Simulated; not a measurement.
# Ni8Ga2Y2, PBE +U: a self-consistent calculation at fixed positions

Program: an electronic-structure code (development build), plane waves with its own PAW datasets. The cell is a known structure type with other elements put in, then strained and with its atoms displaced. It was generated, and needn't be a real material.

## Input

Lengths are in Å, energies in eV and positions fractional. Keys for the starting density, mixing and convergence are left out.

```yaml
crystal:
  lattice:
    - [2.2658, 4.065852, 0.027887]
    - [-2.564554, 4.238338, -0.025626]
    - [0.082596, 0.002015, 7.267484]
  atoms:
    - { symbol: Ni, position: [0.349833, 0.304891, 0.99992] }
    - { symbol: Ni, position: [0.680792, 0.663621, 0.996587] }
    - { symbol: Ga, position: [0.320491, 0.344458, 0.500061] }
    - { symbol: Ga, position: [0.659399, 0.68775, 0.511879] }
    - { symbol: "Y", position: [0.005115, 0.972052, 0.001748] }
    - { symbol: Ni, position: [0.526324, 0.497635, 0.297231] }
    - { symbol: Ni, position: [0.505772, 0.996779, 0.286321] }
    - { symbol: Ni, position: [0.020451, 0.485654, 0.295893] }
    - { symbol: Ni, position: [0.998552, 0.503253, 0.721178] }
    - { symbol: Ni, position: [0.460273, 0.024943, 0.7141] }
    - { symbol: Ni, position: [0.476993, 0.504961, 0.702175] }
    - { symbol: "Y", position: [0.012104, 0.988024, 0.522819] }
kpoints:
  mp_grid: { grid: [5, 4, 3], shift: [0.0, 0.5, 0.0] }
magnetization:
  spin_polarized: false
scf:
  occupations: { method: gaussian, width: 0.0125 }
  lower_state_search: "off"
hamiltonian:
  pseudopotentials: { kind: paw }
  xc: pbe
  hubbard:
    projectors: all-electron-ortho-atomic
    sites: [{ species: Ni, l: d, u_eff: 4.59 }]
basis:
  ecutwfc: 420
```

## Result

- Free energy: -61960.8113 eV per cell, -5163.4009 eV per atom (its zero depends on the PAW datasets)
- Energy extrapolated to zero smearing: -61960.8111 eV per cell
- Valence electrons: 192
- k-points at the start of the run: 30
- Spin: not polarised

Electrons near each atom are the smooth valence density's integral over a sphere (radii in Å: Ni 1.38, Ga 1.40, Y 1.40). The spheres may overlap, only waves up to 11 Å⁻¹ are summed, and the values aren't ionic charges.

| Atom | Electrons |
|---|---|
| Ni 1 | 17.88 |
| Ni 2 | 17.87 |
| Ga 3 | 14.66 |
| Ga 4 | 14.25 |
| Y 5 | 8.93 |
| Ni 6 | 18.55 |
| Ni 7 | 18.42 |
| Ni 8 | 18.74 |
| Ni 9 | 18.77 |
| Ni 10 | 18.68 |
| Ni 11 | 18.83 |
| Y 12 | 9.27 |

Eigenvalues of the Hubbard occupation matrices (for one spin):

- Ni 1 3d: 0.88 0.89 0.91 0.92 0.93
- Ni 2 3d: 0.88 0.89 0.92 0.92 0.93
- Ni 6 3d: 0.88 0.89 0.90 0.93 0.93
- Ni 7 3d: 0.88 0.90 0.91 0.93 0.93
- Ni 8 3d: 0.88 0.89 0.91 0.92 0.93
- Ni 9 3d: 0.89 0.89 0.90 0.92 0.93
- Ni 10 3d: 0.89 0.89 0.91 0.92 0.93
- Ni 11 3d: 0.89 0.90 0.91 0.92 0.93

Long-wave Fourier components of the smooth valence density, as its integral over the cell times exp(-iG·r), in electrons:

| h k l | d, Å | Re | Im |
|---|---|---|---|
| 0 0 1 | 7.266 | -15.5 | 2.93 |
| 0 1 0 | 4.303 | -40.3 | -1.40 |
| 1 1 0 | 4.144 | -45.8 | 0.41 |
| 1 0 0 | 4.043 | -41.7 | -4.68 |
| 0 1 -1 | 3.734 | 6.44 | -0.70 |
| 0 1 1 | 3.672 | 4.98 | -1.03 |
| 0 0 2 | 3.633 | -15.3 | 0.00 |
| 1 1 1 | 3.603 | -1.90 | 0.61 |
| 1 1 -1 | 3.597 | -0.12 | 0.69 |
| 1 0 1 | 3.563 | 8.70 | 4.66 |
| 1 0 -1 | 3.504 | -2.60 | 2.32 |
| 0 1 -2 | 2.803 | 10.7 | 6.57 |
| 0 1 2 | 2.750 | 12.3 | -0.57 |
| 1 1 2 | 2.734 | 10.9 | -1.90 |

This state isn't known to be the ground state.
